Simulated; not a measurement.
# ZrSnPdAg3Bi3Te6, r2SCAN: a self-consistent calculation at fixed positions

Program: an electronic-structure code (development build), plane waves with its own PAW datasets. The cell is a stack of two films. It was generated, and needn't be a real material.

## Input

Lengths are in Å, energies in eV and positions fractional. Keys for the starting density, mixing and convergence are left out.

```yaml
crystal:
  lattice:
    - [4.426336, -0.003539, 0.017134]
    - [2.210103, 3.795113, 0.014041]
    - [0.095937, 0.035389, 24.688889]
  atoms:
    - { symbol: Zr, position: [0.015813, 0.519145, 0.026511] }
    - { symbol: Sn, position: [0.272537, 0.86542, 0.065824] }
    - { symbol: Pd, position: [0.687108, 0.118319, 0.105033] }
    - { symbol: Ag, position: [0.797228, 0.740312, 0.806934] }
    - { symbol: Ag, position: [0.132965, 0.009589, 0.943608] }
    - { symbol: Ag, position: [0.418578, 0.399056, 0.661985] }
    - { symbol: Bi, position: [0.70857, 0.738885, 0.394551] }
    - { symbol: Bi, position: [0.08902, 0.120603, 0.54476] }
    - { symbol: Bi, position: [0.467013, 0.401539, 0.263453] }
    - { symbol: Te, position: [0.73869, 0.728857, 0.604943] }
    - { symbol: Te, position: [0.770118, 0.753122, 0.18978] }
    - { symbol: Te, position: [0.084307, 0.123497, 0.743937] }
    - { symbol: Te, position: [0.412782, 0.455006, 0.881735] }
    - { symbol: Te, position: [0.14595, 0.041821, 0.317308] }
    - { symbol: Te, position: [0.403251, 0.436615, 0.458946] }
kpoints:
  mp_grid: { grid: [5, 5, 1], shift: [0.5, 0.0, 0.0] }
magnetization:
  spin_polarized: false
scf:
  occupations: { method: fermi_dirac }
  lower_state_search: "off"
hamiltonian:
  pseudopotentials: { kind: paw }
  xc: r2scan
basis:
  ecutwfc: 500
```

## Result

- Free energy: -119230.8434 eV per cell, -7948.7229 eV per atom (its zero depends on the PAW datasets)
- Energy extrapolated to zero smearing: -119230.7058 eV per cell
- Valence electrons: 242
- k-points at the start of the run: 13
- Spin: not polarised

Electrons near each atom are the smooth valence density's integral over a sphere (radii in Å: Zr 1.40, Sn 1.40, Pd 1.40, Ag 1.40, Bi 1.40, Te 1.40). The spheres may overlap, only waves up to 11 Å⁻¹ are summed, and the values aren't ionic charges.

| Atom | Electrons |
|---|---|
| Zr 1 | 10.03 |
| Sn 2 | 12.71 |
| Pd 3 | 17.44 |
| Ag 4 | 17.89 |
| Ag 5 | 18.06 |
| Ag 6 | 17.94 |
| Bi 7 | 12.85 |
| Bi 8 | 12.83 |
| Bi 9 | 12.87 |
| Te 10 | 14.19 |
| Te 11 | 14.13 |
| Te 12 | 14.00 |
| Te 13 | 14.04 |
| Te 14 | 14.29 |
| Te 15 | 14.15 |

Long-wave Fourier components of the smooth valence density, as its integral over the cell times exp(-iG·r), in electrons:

| h k l | d, Å | Re | Im |
|---|---|---|---|
| 0 0 1 | 24.688 | 8.31 | 5.09 |
| 0 0 2 | 12.344 | -0.79 | -6.49 |
| 0 0 3 | 8.229 | 6.09 | -2.56 |
| 0 0 4 | 6.172 | -12.3 | -12.0 |
| 0 0 5 | 4.938 | -6.05 | -11.9 |
| 0 0 6 | 4.115 | -20.5 | 16.4 |
| 1 0 0 | 3.827 | -3.23 | -4.21 |
| 1 1 0 | 3.821 | 3.32 | 2.80 |
| 0 1 0 | 3.797 | 6.17 | 5.36 |
| 1 0 1 | 3.785 | 22.8 | 7.38 |
| 1 1 1 | 3.781 | 13.1 | 0.20 |
| 1 0 -1 | 3.779 | 4.83 | -12.3 |
| 1 1 -1 | 3.772 | 6.10 | 6.51 |
| 0 1 1 | 3.754 | 22.5 | -3.64 |

This state isn't known to be the ground state.
